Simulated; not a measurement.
# Sc4H8, a composed functional: a self-consistent calculation at fixed positions

Program: an electronic-structure code (development build), plane waves with its own PAW datasets. The cell is a slab in vacuum. It was generated, and needn't be a real material.

## Input

Lengths are in Å, energies in eV and positions fractional. Keys for the starting density, mixing and convergence are left out.

```yaml
crystal:
  lattice:
    - [3.412104, 0.0, 0.0]
    - [1.712731, -2.973388, 0.0]
    - [0.0, 0.0, 27.47551811]
  atoms:
    - { symbol: Sc, position: [0.311484, 0.277447, 0.38549391] }
    - { symbol: Sc, position: [0.611028, 0.616567, 0.49215133] }
    - { symbol: Sc, position: [0.99924, 0.939757, 0.5922868] }
    - { symbol: Sc, position: [0.30459, 0.279891, 0.69063368] }
    - { symbol: H, position: [0.284582, 0.268696, 0.30936632] }
    - { symbol: H, position: [0.624497, 0.641057, 0.40895163] }
    - { symbol: H, position: [0.935548, 0.958901, 0.51310049] }
    - { symbol: H, position: [0.305478, 0.251375, 0.61533246] }
    - { symbol: H, position: [0.932485, 0.962639, 0.36210185] }
    - { symbol: H, position: [0.281148, 0.298645, 0.46415723] }
    - { symbol: H, position: [0.629896, 0.6089, 0.5625592] }
    - { symbol: H, position: [0.967221, 0.921538, 0.66285994] }
kpoints:
  mp_grid: { grid: [6, 6, 1], shift: [0.0, 0.5, 0.0] }
magnetization:
  spin_polarized: false
scf:
  occupations: { method: fermi_dirac }
  lower_state_search: "off"
hamiltonian:
  pseudopotentials: { kind: paw }
  xc: { exchange: b88, correlation: pbe }
efield:
  axis: 3
  dipole_correction: true
basis:
  ecutwfc: 420
```

## Result

- Free energy: -8695.1299 eV per cell, -724.5942 eV per atom (its zero depends on the PAW datasets)
- Energy extrapolated to zero smearing: -8695.0454 eV per cell
- Valence electrons: 52
- k-points at the start of the run: 18
- Spin: not polarised

Electrons near each atom are the smooth valence density's integral over a sphere (radii in Å: Sc 1.40, H 0.66). The spheres may overlap, only waves up to 11 Å⁻¹ are summed, and the values aren't ionic charges.

| Atom | Electrons |
|---|---|
| Sc 1 | 9.56 |
| Sc 2 | 9.63 |
| Sc 3 | 9.63 |
| Sc 4 | 9.45 |
| H 5 | 0.54 |
| H 6 | 0.70 |
| H 7 | 0.70 |
| H 8 | 0.71 |
| H 9 | 0.67 |
| H 10 | 0.69 |
| H 11 | 0.71 |
| H 12 | 0.71 |

Long-wave Fourier components of the smooth valence density, as its integral over the cell times exp(-iG·r), in electrons:

| h k l | d, Å | Re | Im |
|---|---|---|---|
| 0 0 1 | 27.476 | -38.1 | 7.91 |
| 0 0 2 | 13.738 | 10.1 | -5.15 |
| 0 0 3 | 9.159 | 7.72 | -3.88 |
| 0 0 4 | 6.869 | -7.03 | 6.36 |
| 0 0 5 | 5.495 | -0.67 | 1.17 |
| 0 0 6 | 4.579 | 3.19 | -8.46 |
| 0 0 7 | 3.925 | -1.80 | 5.18 |
| 0 0 8 | 3.434 | 4.84 | 6.52 |
| 0 0 9 | 3.053 | -13.4 | -15.2 |
| 0 1 0 | 2.973 | -0.32 | -6.08 |
| 1 1 0 | 2.962 | -4.19 | 3.29 |
| 1 0 0 | 2.957 | -2.45 | -7.77 |
| 0 1 1 | 2.956 | 0.79 | 4.02 |
| 0 1 -1 | 2.956 | 0.51 | -2.32 |

This state isn't known to be the ground state.
